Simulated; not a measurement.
# Cd2Bi2, PBE: a self-consistent calculation at fixed positions

Program: an electronic-structure code (development build), plane waves with its own PAW datasets. The cell is a known structure type with other elements put in, at an estimated volume. It was generated, and needn't be a real material.

## Input

Lengths are in Å, energies in eV and positions fractional. Keys for the starting density, mixing and convergence are left out.

```yaml
crystal:
  lattice:
    - [4.576793, 0.0, 0.0]
    - [-2.288396, 3.96362, 0.0]
    - [0.0, 0.0, 6.513947]
  atoms:
    - { symbol: Cd, position: [0.0, 0.0, 0.0] }
    - { symbol: Cd, position: [0.0, 0.0, 0.5] }
    - { symbol: Bi, position: [0.33333, 0.66667, 0.25] }
    - { symbol: Bi, position: [0.66666, 0.33333, 0.75] }
kpoints:
  mp_grid: { grid: [5, 5, 3], shift: [0.0, 0.0, 0.0] }
magnetization:
  spin_polarized: false
scf:
  occupations: { method: fermi_dirac, width: 0.147 }
  lower_state_search: "off"
hamiltonian:
  pseudopotentials: { kind: paw }
  xc: pbe
basis:
  ecutwfc: 420
```

## Result

- Free energy: -41301.5836 eV per cell, -10325.3959 eV per atom (its zero depends on the PAW datasets)
- Energy extrapolated to zero smearing: -41301.4843 eV per cell
- Valence electrons: 70
- k-points at the start of the run: 10
- Spin: not polarised

Electrons near each atom are the smooth valence density's integral over a sphere (radii in Å: Cd 1.40, Bi 1.40). The spheres may overlap, only waves up to 11 Å⁻¹ are summed, and the values aren't ionic charges.

| Atom | Electrons |
|---|---|
| Cd 1 | 18.71 |
| Cd 2 | 18.71 |
| Bi 3 | 12.80 |
| Bi 4 | 12.80 |

Long-wave Fourier components of the smooth valence density, as its integral over the cell times exp(-iG·r), in electrons:

| h k l | d, Å | Re | Im |
|---|---|---|---|
| 1 -1 0 | 3.964 | 21.2 | 0.00 |
| 0 1 0 | 3.964 | 21.2 | 0.00 |
| 1 0 0 | 3.964 | 21.2 | 0.00 |
| 0 1 1 | 3.386 | 15.4 | 0.00 |
| 0 1 -1 | 3.386 | -15.4 | 0.00 |
| 1 -1 1 | 3.386 | 15.4 | 0.00 |
| 1 -1 -1 | 3.386 | -15.4 | 0.00 |
| 1 0 1 | 3.386 | -15.4 | 0.00 |
| 1 0 -1 | 3.386 | 15.4 | 0.00 |
| 0 0 2 | 3.257 | 11.2 | 0.00 |
| 0 1 2 | 2.516 | 29.8 | 0.00 |
| 0 1 -2 | 2.516 | 29.8 | 0.00 |
| 1 0 2 | 2.516 | 29.8 | 0.00 |
| 1 0 -2 | 2.516 | 29.8 | 0.00 |

This state isn't known to be the ground state.
